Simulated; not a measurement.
# Br2Te2Be, PBE: a self-consistent calculation at fixed positions

Program: an electronic-structure code (development build), plane waves with its own PAW datasets. The cell is a known structure type with other elements put in, then strained and with its atoms displaced. It was generated, and needn't be a real material.

## Input

Lengths are in Å, energies in eV and positions fractional. Keys for the starting density, mixing and convergence are left out.

```yaml
crystal:
  lattice:
    - [-0.114325, -2.210962, 3.640798]
    - [1.086923, -2.169361, -3.759221]
    - [10.002873, -0.233719, -0.456769]
  atoms:
    - { symbol: Br, position: [0.588133, 0.189844, 0.188427] }
    - { symbol: Br, position: [0.443821, 0.858941, 0.814483] }
    - { symbol: Te, position: [0.255718, 0.400387, 0.385265] }
    - { symbol: Te, position: [0.747737, 0.543445, 0.646703] }
    - { symbol: Be, position: [0.002411, 0.026043, 0.983253] }
kpoints:
  mp_grid: { grid: [5, 5, 2], shift: [0.5, 0.0, 0.5] }
magnetization:
  spin_polarized: false
scf:
  occupations: { method: fermi_dirac, width: 0.0564 }
  lower_state_search: "off"
hamiltonian:
  pseudopotentials: { kind: paw }
  xc: pbe
basis:
  ecutwfc: 420
```

## Result

- Free energy: -19615.7869 eV per cell, -3923.1574 eV per atom (its zero depends on the PAW datasets)
- Energy extrapolated to zero smearing: -19615.7675 eV per cell
- Valence electrons: 48
- k-points at the start of the run: 25
- Spin: not polarised

Electrons near each atom are the smooth valence density's integral over a sphere (radii in Å: Br 1.40, Te 1.40, Be 1.31). The spheres may overlap, only waves up to 11 Å⁻¹ are summed, and the values aren't ionic charges.

| Atom | Electrons |
|---|---|
| Br 1 | 5.92 |
| Br 2 | 5.99 |
| Te 3 | 13.80 |
| Te 4 | 13.86 |
| Be 5 | 0.97 |

Long-wave Fourier components of the smooth valence density, as its integral over the cell times exp(-iG·r), in electrons:

| h k l | d, Å | Re | Im |
|---|---|---|---|
| 0 0 1 | 9.530 | -13.7 | 2.13 |
| 0 0 2 | 4.765 | -7.51 | 0.63 |
| 0 1 1 | 3.925 | 2.53 | 1.17 |
| 0 1 0 | 3.757 | -15.0 | -4.23 |
| 1 0 0 | 3.736 | -6.86 | 0.71 |
| 1 -1 -1 | 3.676 | -18.7 | 1.89 |
| 1 -1 0 | 3.669 | 3.98 | -2.09 |
| 1 0 1 | 3.603 | -14.2 | 1.75 |
| 0 1 2 | 3.514 | 4.13 | 0.96 |
| 1 0 -1 | 3.365 | 10.5 | 1.75 |
| 1 -1 -2 | 3.232 | 23.5 | 0.63 |
| 1 -1 1 | 3.217 | 1.52 | -1.99 |
| 0 1 -1 | 3.181 | 24.1 | 3.99 |
| 0 0 3 | 3.177 | 9.11 | -4.23 |

This state isn't known to be the ground state.
